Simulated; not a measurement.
# F6CaSn, r2SCAN: a self-consistent calculation at fixed positions

Program: an electronic-structure code (development build), plane waves with its own PAW datasets. The cell is a known structure type with other elements put in, at an estimated volume. It was generated, and needn't be a real material.

## Input

Lengths are in Å, energies in eV and positions fractional. Keys for the starting density, mixing and convergence are left out.

```yaml
crystal:
  lattice:
    - [0.0, 4.121804, 4.121804]
    - [4.121804, 0.0, 4.121804]
    - [4.121804, 4.121804, 0.0]
  atoms:
    - { symbol: F, position: [0.75, 0.25, 0.25] }
    - { symbol: F, position: [0.25, 0.75, 0.25] }
    - { symbol: F, position: [0.25, 0.75, 0.75] }
    - { symbol: F, position: [0.75, 0.25, 0.75] }
    - { symbol: F, position: [0.25, 0.25, 0.75] }
    - { symbol: F, position: [0.75, 0.75, 0.25] }
    - { symbol: Ca, position: [0.5, 0.5, 0.5] }
    - { symbol: Sn, position: [0.0, 0.0, 0.0] }
kpoints:
  mp_grid: { grid: [4, 4, 4], shift: [0.0, 0.0, 0.0] }
magnetization:
  spin_polarized: false
scf:
  occupations: { method: fermi_dirac }
  lower_state_search: "off"
hamiltonian:
  pseudopotentials: { kind: paw }
  xc: r2scan
basis:
  ecutwfc: 500
```

## Result

- Free energy: -12726.6932 eV per cell, -1590.8367 eV per atom (its zero depends on the PAW datasets)
- Energy extrapolated to zero smearing: -12726.6932 eV per cell
- Valence electrons: 66
- k-points at the start of the run: 8
- Spin: not polarised

Electrons near each atom are the smooth valence density's integral over a sphere (radii in Å: F 0.96, Ca 1.40, Sn 1.40). The spheres may overlap, only waves up to 11 Å⁻¹ are summed, and the values aren't ionic charges.

| Atom | Electrons |
|---|---|
| F 1 | 6.76 |
| F 2 | 6.76 |
| F 3 | 6.76 |
| F 4 | 6.76 |
| F 5 | 6.76 |
| F 6 | 6.76 |
| Ca 7 | 9.17 |
| Sn 8 | 12.27 |

Long-wave Fourier components of the smooth valence density, as its integral over the cell times exp(-iG·r), in electrons:

| h k l | d, Å | Re | Im |
|---|---|---|---|
| 0 0 1 | 4.759 | 2.96 | 0.00 |
| 0 1 0 | 4.759 | 2.96 | 0.00 |
| 1 0 0 | 4.759 | 2.96 | 0.00 |
| 1 1 1 | 4.759 | 2.96 | 0.00 |
| 0 1 1 | 4.122 | 29.2 | 0.00 |
| 1 0 1 | 4.122 | 29.2 | 0.00 |
| 1 1 0 | 4.122 | 29.2 | 0.00 |
| 1 2 1 | 2.915 | 2.43 | 0.00 |
| 2 1 1 | 2.915 | 2.43 | 0.00 |
| 0 1 -1 | 2.915 | 2.43 | 0.00 |
| 1 0 -1 | 2.915 | 2.43 | 0.00 |
| 1 1 2 | 2.915 | 2.43 | 0.00 |
| 1 -1 0 | 2.915 | 2.43 | 0.00 |
| 0 1 2 | 2.486 | 2.04 | 0.00 |

This state isn't known to be the ground state.
